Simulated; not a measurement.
# La2, a composed functional: a self-consistent calculation at fixed positions

Program: an electronic-structure code (development build), plane waves with its own PAW datasets. The cell is a known structure type with other elements put in, then strained and with its atoms displaced. It was generated, and needn't be a real material.

## Input

Lengths are in Å, energies in eV and positions fractional. Keys for the starting density, mixing and convergence are left out.

```yaml
crystal:
  lattice:
    - [1.88499, 3.287114, 0.026135]
    - [-2.004293, 3.355993, 0.043462]
    - [-0.027204, 0.063087, 6.181678]
  atoms:
    - { symbol: La, position: [0.337928, 0.355713, 0.281716] }
    - { symbol: La, position: [0.608008, 0.692478, 0.738435] }
kpoints:
  mp_grid: { grid: [5, 5, 3], shift: [0.5, 0.0, 0.0] }
magnetization:
  spin_polarized: false
scf:
  occupations: { method: fermi_dirac }
  lower_state_search: "off"
hamiltonian:
  pseudopotentials: { kind: paw }
  xc: { exchange: { rpbe: 0.4, slater: 0.6 }, correlation: pbe }
basis:
  ecutwfc: 420
```

## Result

- Free energy: -12221.2250 eV per cell, -6110.6125 eV per atom (its zero depends on the PAW datasets)
- Energy extrapolated to zero smearing: -12221.1715 eV per cell
- Valence electrons: 22
- k-points at the start of the run: 38
- Spin: not polarised

Electrons near each atom are the smooth valence density's integral over a sphere (radii in Å: La 1.40). The spheres may overlap, only waves up to 11 Å⁻¹ are summed, and the values aren't ionic charges.

| Atom | Electrons |
|---|---|
| La 1 | 8.21 |
| La 2 | 8.21 |

Long-wave Fourier components of the smooth valence density, as its integral over the cell times exp(-iG·r), in electrons:

| h k l | d, Å | Re | Im |
|---|---|---|---|
| 0 0 1 | 6.181 | -2.31 | 0.15 |
| 0 1 0 | 3.408 | -4.64 | 0.71 |
| 1 1 0 | 3.320 | -3.04 | -0.06 |
| 1 0 0 | 3.304 | -5.98 | -1.03 |
| 0 0 2 | 3.090 | -7.80 | 0.99 |
| 0 1 1 | 3.007 | -6.11 | 1.33 |
| 0 1 -1 | 2.962 | 7.12 | -0.63 |
| 1 1 1 | 2.950 | 7.46 | -0.34 |
| 1 0 1 | 2.917 | -4.86 | -0.52 |
| 1 0 -1 | 2.910 | 6.05 | 1.44 |
| 1 1 -1 | 2.900 | -6.56 | -0.54 |
| 0 1 2 | 2.310 | 3.09 | -0.88 |
| 1 1 2 | 2.285 | 0.39 | -0.04 |
| 0 1 -2 | 2.269 | 1.15 | -0.03 |

This state isn't known to be the ground state.
